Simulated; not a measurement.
# La2Si4Al2, PBE: a self-consistent calculation at fixed positions

Program: an electronic-structure code (development build), plane waves with its own PAW datasets. The cell is strained, with displaced atoms. It was generated, and needn't be a real material.

## Input

Lengths are in Å, energies in eV and positions fractional. Keys for the starting density, mixing and convergence are left out.

```yaml
crystal:
  lattice:
    - [2.143983, 3.707201, 0.003494]
    - [-2.142145, 3.706139, -0.001825]
    - [0.014498, 0.002626, 11.708871]
  atoms:
    - { symbol: La, position: [0.994562, 0.935008, 0.155437] }
    - { symbol: La, position: [0.964467, 0.978377, 0.788597] }
    - { symbol: Si, position: [0.331767, 0.318707, 0.000113] }
    - { symbol: Si, position: [0.616178, 0.726061, 0.984837] }
    - { symbol: Si, position: [0.294508, 0.405016, 0.364726] }
    - { symbol: Si, position: [0.654903, 0.634054, 0.637007] }
    - { symbol: Al, position: [0.354937, 0.311374, 0.575593] }
    - { symbol: Al, position: [0.692218, 0.734117, 0.414385] }
kpoints:
  mp_grid: { grid: [5, 5, 2], shift: [0.0, 0.0, 0.5] }
magnetization:
  spin_polarized: false
scf:
  occupations: { method: gaussian, width: 0.0154 }
  lower_state_search: "off"
hamiltonian:
  pseudopotentials: { kind: paw }
  xc: pbe
basis:
  ecutwfc: 420
```

## Result

- Free energy: -16121.0341 eV per cell, -2015.1293 eV per atom (its zero depends on the PAW datasets)
- Energy extrapolated to zero smearing: -16121.0338 eV per cell
- Valence electrons: 44
- k-points at the start of the run: 25
- Spin: not polarised

Electrons near each atom are the smooth valence density's integral over a sphere (radii in Å: La 1.40, Si 1.40, Al 1.40). The spheres may overlap, only waves up to 11 Å⁻¹ are summed, and the values aren't ionic charges.

| Atom | Electrons |
|---|---|
| La 1 | 8.24 |
| La 2 | 8.21 |
| Si 3 | 3.46 |
| Si 4 | 3.46 |
| Si 5 | 3.40 |
| Si 6 | 3.44 |
| Al 7 | 2.14 |
| Al 8 | 2.12 |

Long-wave Fourier components of the smooth valence density, as the integral over the cell of the density times exp(-iG·r), in electrons:

| h k l | d, Å | Re | Im |
|---|---|---|---|
| 0 0 1 | 11.709 | 5.93 | 1.68 |
| 0 0 2 | 5.854 | -3.17 | -3.05 |
| 0 0 3 | 3.903 | -2.61 | -5.22 |
| 1 0 0 | 3.711 | 6.06 | 0.90 |
| 0 1 0 | 3.710 | 6.20 | 3.48 |
| 1 1 0 | 3.707 | 5.58 | 4.60 |
| 1 0 1 | 3.540 | 1.05 | 0.15 |
| 0 1 -1 | 3.538 | 4.95 | 0.12 |
| 1 0 -1 | 3.535 | 6.28 | 0.08 |
| 0 1 1 | 3.535 | 5.00 | 2.37 |
| 1 1 1 | 3.534 | 5.62 | 2.34 |
| 1 1 -1 | 3.533 | 1.42 | 0.33 |
| 1 0 2 | 3.138 | -6.04 | -2.90 |
| 0 1 -2 | 3.136 | -7.42 | 0.61 |

This state isn't known to be the ground state.
